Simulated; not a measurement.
# Pr2O2F2, a composed functional: a self-consistent calculation at fixed positions

Program: an electronic-structure code (development build), plane waves with its own PAW datasets. The cell is a known structure type with other elements put in, at an estimated volume. It was generated, and needn't be a real material.

## Input

Lengths are in Å, energies in eV and positions fractional. Keys for the starting density, mixing and convergence are left out.

```yaml
crystal:
  lattice:
    - [4.066456, 0.0, 0.0]
    - [0.0, 4.066456, 0.0]
    - [0.0, 0.0, 5.816891]
  atoms:
    - { symbol: Pr, position: [0.0, 0.5, 0.778], spin: 2.0 }
    - { symbol: Pr, position: [0.5, 0.0, 0.222], spin: 2.0 }
    - { symbol: O, position: [0.0, 0.0, 0.5], spin: 0.0 }
    - { symbol: O, position: [0.5, 0.5, 0.5], spin: 0.0 }
    - { symbol: F, position: [0.0, 0.0, 0.0], spin: 0.0 }
    - { symbol: F, position: [0.5, 0.5, 0.0], spin: 0.0 }
kpoints:
  mp_grid: { grid: [5, 5, 3], shift: [0, 0, 0] }
magnetization:
  spin_polarized: true
scf:
  occupations: { method: fermi_dirac }
hamiltonian:
  pseudopotentials: { kind: paw }
  xc: { exchange: pbe, correlation: pbe, exx: { coeff: 0.089 } }
basis:
  ecutwfc: 420
```

## Result

- Free energy: -16630.7177 eV per cell, -2771.7863 eV per atom (its zero depends on the PAW datasets)
- Energy extrapolated to zero smearing: -16630.7175 eV per cell
- Valence electrons: 52
- k-points at the start of the run: 12
- Spin: collinear
- Total spin moment of the cell: about 4.0 μB

Electrons near each atom are the smooth valence density's integral over a sphere (radii in Å: Pr 1.40, O 0.95, F 0.96). The spheres may overlap, only waves up to 11 Å⁻¹ are summed, and the values aren't ionic charges. The spin moments are the program's own, from other spheres that don't overlap.

| Atom | Electrons | Spin moment, μB |
|---|---|---|
| Pr 1 | 10.33 | 1.93 |
| Pr 2 | 10.33 | 1.93 |
| O 3 | 5.56 | -0.06 |
| O 4 | 5.56 | -0.06 |
| F 5 | 6.79 | 0.00 |
| F 6 | 6.79 | 0.00 |

Long-wave Fourier components of the smooth valence density, as the integral over the cell of the density times exp(-iG·r), in electrons:

| h k l | d, Å | Re | Im |
|---|---|---|---|
| 0 0 1 | 5.817 | 4.86 | 0.00 |
| 0 1 1 | 3.333 | 0.00 | -12.7 |
| 0 1 -1 | 3.333 | 0.00 | 12.7 |
| 1 0 1 | 3.333 | 0.00 | 12.7 |
| 1 0 -1 | 3.333 | 0.00 | -12.7 |
| 0 0 2 | 2.908 | 9.72 | 0.00 |
| 1 1 0 | 2.875 | 9.05 | -0.01 |
| 1 -1 0 | 2.875 | 9.05 | -0.01 |
| 1 1 1 | 2.578 | 0.37 | -0.04 |
| 1 1 -1 | 2.578 | 0.37 | 0.00 |
| 1 -1 1 | 2.578 | 0.37 | 0.00 |
| 1 -1 -1 | 2.578 | 0.37 | -0.04 |
| 0 1 2 | 2.366 | 0.00 | -2.87 |
| 0 1 -2 | 2.366 | 0.00 | 2.86 |

This state isn't known to be the ground state. A hybrid can settle in a wrong state on a partly filled d or f shell, so these values are doubtful.
